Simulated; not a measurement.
# Cu4S2O10, PBE +U: a self-consistent calculation at fixed positions

Program: an electronic-structure code (development build), plane waves with its own PAW datasets. The cell matches entry 9009694 of the Crystallography Open Database, at 1.012 times its volume per atom.

## Input

Lengths are in Å, energies in eV and positions fractional. Keys for the starting density, mixing and convergence are left out.

```yaml
crystal:
  lattice:
    - [4.70359311, 3.17203894, 0.0]
    - [4.70359311, -3.17203894, 0.0]
    - [4.10263756, 0.0, -6.47971405]
  atoms:
    - { symbol: Cu, position: [0.5, 0.0, 0.0], spin: 1.0 }
    - { symbol: Cu, position: [0.0, 0.5, 0.0], spin: 1.0 }
    - { symbol: Cu, position: [0.0721, 0.0721, 0.7818], spin: -1.0 }
    - { symbol: Cu, position: [0.9279, 0.9279, 0.2182], spin: -1.0 }
    - { symbol: S, position: [0.6024, 0.6024, 0.6843], spin: 0.0 }
    - { symbol: S, position: [0.3976, 0.3976, 0.3157], spin: 0.0 }
    - { symbol: O, position: [0.7038, 0.7038, 0.7768], spin: 0.0 }
    - { symbol: O, position: [0.2962, 0.2962, 0.2232], spin: 0.0 }
    - { symbol: O, position: [0.2947, 0.2947, 0.5407], spin: 0.0 }
    - { symbol: O, position: [0.7053, 0.7053, 0.4593], spin: 0.0 }
    - { symbol: O, position: [0.1514, 0.1514, 0.9783], spin: 0.0 }
    - { symbol: O, position: [0.8486, 0.8486, 0.0217], spin: 0.0 }
    - { symbol: O, position: [0.6822, 0.301, 0.7502], spin: 0.0 }
    - { symbol: O, position: [0.699, 0.3178, 0.2498], spin: 0.0 }
    - { symbol: O, position: [0.3178, 0.699, 0.2498], spin: 0.0 }
    - { symbol: O, position: [0.301, 0.6822, 0.7502], spin: 0.0 }
kpoints:
  mp_grid: { grid: [4, 4, 3], shift: [0.0, 0.0, 0.0] }
magnetization:
  spin_polarized: true
scf:
  occupations: { method: fermi_dirac }
hamiltonian:
  pseudopotentials: { kind: paw }
  xc: pbe
  hubbard:
    projectors: all-electron-ortho-atomic
    sites: [{ species: Cu, l: d, u_eff: 2.19 }]
basis:
  ecutwfc: 420
```

## Result

- Free energy: -33967.1738 eV per cell, -2122.9484 eV per atom (its zero depends on the PAW datasets)
- Energy extrapolated to zero smearing: -33967.1663 eV per cell
- Valence electrons: 148
- k-points at the start of the run: 17
- Spin: collinear
- Total spin moment of the cell: about 0.0 μB

Electrons near each atom are the smooth valence density's integral over a sphere (radii in Å: Cu 1.40, S 1.32, O 0.95). The spheres may overlap, only waves up to 11 Å⁻¹ are summed, and the values aren't ionic charges. The spin moments are the program's own, from other spheres that don't overlap.

| Atom | Electrons | Spin moment, μB |
|---|---|---|
| Cu 1 | 18.87 | 0.59 |
| Cu 2 | 18.87 | 0.59 |
| Cu 3 | 18.87 | -0.58 |
| Cu 4 | 18.87 | -0.58 |
| S 5 | 10.16 | 0.00 |
| S 6 | 10.16 | 0.00 |
| O 7 | 5.94 | 0.01 |
| O 8 | 5.94 | 0.01 |
| O 9 | 5.99 | -0.01 |
| O 10 | 5.99 | -0.01 |
| O 11 | 5.71 | -0.04 |
| O 12 | 5.71 | -0.04 |
| O 13 | 5.94 | 0.01 |
| O 14 | 5.94 | 0.01 |
| O 15 | 5.94 | 0.01 |
| O 16 | 5.94 | 0.01 |

Long-wave Fourier components of the smooth valence density, as its integral over the cell times exp(-iG·r), in electrons:

| h k l | d, Å | Re | Im |
|---|---|---|---|
| 0 0 1 | 6.480 | 40.6 | 0.00 |
| 0 1 0 | 4.958 | 16.1 | 0.00 |
| 1 0 0 | 4.958 | 16.1 | 0.00 |
| 0 1 1 | 4.783 | 21.1 | 0.00 |
| 1 0 1 | 4.783 | 21.1 | 0.00 |
| 1 1 1 | 4.684 | 9.63 | 0.00 |
| 1 1 0 | 3.974 | -10.6 | 0.00 |
| 1 1 2 | 3.640 | -59.5 | 0.00 |
| 0 1 -1 | 3.425 | 10.2 | 0.00 |
| 1 0 -1 | 3.425 | 10.2 | 0.00 |
| 0 1 2 | 3.255 | -7.57 | 0.00 |
| 1 0 2 | 3.255 | -7.57 | 0.00 |
| 0 0 2 | 3.240 | -11.4 | 0.00 |
| 1 -1 0 | 3.172 | 19.0 | 0.00 |

This state isn't known to be the ground state.
